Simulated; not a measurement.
# Co2Se2, LDA: a self-consistent calculation at fixed positions

Program: an electronic-structure code (development build), plane waves with its own PAW datasets. The cell is a known structure type with other elements put in, at an estimated volume. It was generated, and needn't be a real material.

## Input

Lengths are in Å, energies in eV and positions fractional. Keys for the starting density, mixing and convergence are left out.

```yaml
crystal:
  lattice:
    - [2.038047, 3.529996, 0.0]
    - [-2.038047, 3.529996, 0.0]
    - [0.0, 0.0, 6.610124]
  atoms:
    - { symbol: Co, position: [0.33333, 0.33334, 0.0], spin: 2.64, spin_axis: [0.37594, 0.09451, -0.92181] }
    - { symbol: Co, position: [0.66666, 0.66667, 0.5], spin: 2.64, spin_axis: [-0.83982, -0.38568, -0.38204] }
    - { symbol: Se, position: [0.33333, 0.33334, 0.385] }
    - { symbol: Se, position: [0.66666, 0.66667, 0.885] }
kpoints:
  mp_grid: { grid: [5, 5, 3], shift: [0.0, 0.0, 0.5] }
magnetization:
  noncollinear: true
  spin_orbit: false
scf:
  occupations: { method: fermi_dirac, width: 0.0301 }
hamiltonian:
  pseudopotentials: { kind: paw }
  xc: lda
basis:
  ecutwfc: 420
```

## Result

The moments were held by a constraint that the input above leaves out: spin_locking {"lock_directions": true}.

- Free energy: -20890.4055 eV per cell, -5222.6014 eV per atom (its zero depends on the PAW datasets)
- Energy extrapolated to zero smearing: -20890.3954 eV per cell
- Valence electrons: 66
- k-points at the start of the run: 10
- Spin: spinor wavefunctions
- Total spin moment of the cell: about (-1.0, -0.6, -2.8) μB

Electrons near each atom are the smooth valence density's integral over a sphere (radii in Å: Co 1.39, Se 1.40). The spheres may overlap, only waves up to 11 Å⁻¹ are summed, and the values aren't ionic charges. The spin moments are the program's own, under a smooth weight round each atom that overlaps its neighbours', so an atom can show some of a neighbour's spin and they needn't add up to the total.

| Atom | Electrons | Spin moment (x, y, z), μB |
|---|---|---|
| Co 1 | 16.27 | 0.67, 0.17, -1.65 |
| Co 2 | 16.27 | -1.50, -0.69, -0.69 |
| Se 3 | 15.00 | -0.07, -0.03, -0.07 |
| Se 4 | 15.00 | 0.01, 0.00, -0.10 |

Long-wave Fourier components of the smooth valence density, as the integral over the cell of the density times exp(-iG·r), in electrons:

| h k l | d, Å | Re | Im |
|---|---|---|---|
| 1 1 0 | 3.530 | -25.4 | 0.00 |
| 0 1 0 | 3.530 | -25.4 | 0.00 |
| 1 0 0 | 3.530 | -25.4 | 0.00 |
| 0 0 2 | 3.305 | 29.1 | 22.8 |
| 0 1 1 | 3.114 | -12.7 | -7.64 |
| 0 1 -1 | 3.114 | 12.7 | -7.64 |
| 1 0 1 | 3.114 | -12.7 | -7.64 |
| 1 0 -1 | 3.114 | 12.7 | -7.64 |
| 1 1 1 | 3.114 | 12.7 | 7.64 |
| 1 1 -1 | 3.114 | -12.7 | 7.64 |
| 1 1 2 | 2.413 | -12.2 | -9.15 |
| 1 1 -2 | 2.413 | -12.2 | 9.15 |
| 0 1 2 | 2.413 | -12.2 | -9.15 |
| 0 1 -2 | 2.413 | -12.2 | 9.15 |
